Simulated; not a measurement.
# Si6Zr, r2SCAN: a self-consistent calculation at fixed positions

Program: an electronic-structure code (development build), plane waves with its own PAW datasets. The cell is a slab in vacuum. It was generated, and needn't be a real material.

## Input

Lengths are in Å, energies in eV and positions fractional. Keys for the starting density, mixing and convergence are left out.

```yaml
crystal:
  lattice:
    - [4.940675, 0.0, 0.0]
    - [0.02454, 4.943414, 0.0]
    - [0.0, 0.0, 17.546665]
  atoms:
    - { symbol: Si, position: [0.507022, 0.482531, 0.248175] }
    - { symbol: Si, position: [0.195065, 0.493559, 0.04519] }
    - { symbol: Si, position: [0.474171, 0.499134, 0.121831] }
    - { symbol: Si, position: [0.781146, 0.487321, 0.036321] }
    - { symbol: Si, position: [0.485534, 0.202615, 0.044751] }
    - { symbol: Si, position: [0.487702, 0.792344, 0.039799] }
    - { symbol: Zr, position: [0.00491, 0.011148, 0.182225] }
kpoints:
  mp_grid: { grid: [4, 4, 1], shift: [0.0, 0.0, 0.0] }
magnetization:
  spin_polarized: false
scf:
  occupations: { method: fermi_dirac }
  lower_state_search: "off"
hamiltonian:
  pseudopotentials: { kind: paw }
  xc: r2scan
basis:
  ecutwfc: 500
```

## Result

- Free energy: -8014.3327 eV per cell, -1144.9047 eV per atom (its zero depends on the PAW datasets)
- Energy extrapolated to zero smearing: -8014.2498 eV per cell
- Valence electrons: 36
- k-points at the start of the run: 10
- Spin: not polarised

Electrons near each atom are the smooth valence density's integral over a sphere (radii in Å: Si 1.40, Zr 1.40). The spheres may overlap, only waves up to 11 Å⁻¹ are summed, and the values aren't ionic charges.

| Atom | Electrons |
|---|---|
| Si 1 | 2.99 |
| Si 2 | 4.68 |
| Si 3 | 4.93 |
| Si 4 | 4.40 |
| Si 5 | 4.65 |
| Si 6 | 4.48 |
| Zr 7 | 9.58 |

Long-wave Fourier components of the smooth valence density, as its integral over the cell times exp(-iG·r), in electrons:

| h k l | d, Å | Re | Im |
|---|---|---|---|
| 0 0 1 | 17.547 | 22.5 | -21.1 |
| 0 0 2 | 8.773 | 1.59 | -18.4 |
| 0 0 3 | 5.849 | -2.89 | -4.71 |
| 0 1 0 | 4.943 | -0.14 | -1.24 |
| 1 0 0 | 4.941 | -0.16 | -0.93 |
| 0 1 1 | 4.758 | -2.73 | -3.19 |
| 0 1 -1 | 4.758 | -0.73 | 2.12 |
| 1 0 1 | 4.756 | -2.38 | -3.32 |
| 1 0 -1 | 4.756 | -1.11 | 1.93 |
| 0 0 4 | 4.387 | 3.31 | 0.19 |
| 0 1 2 | 4.307 | -6.63 | -1.73 |
| 0 1 -2 | 4.307 | -5.21 | 2.68 |
| 1 0 2 | 4.305 | -6.84 | -2.25 |
| 1 0 -2 | 4.305 | -5.01 | 2.05 |

This state isn't known to be the ground state.
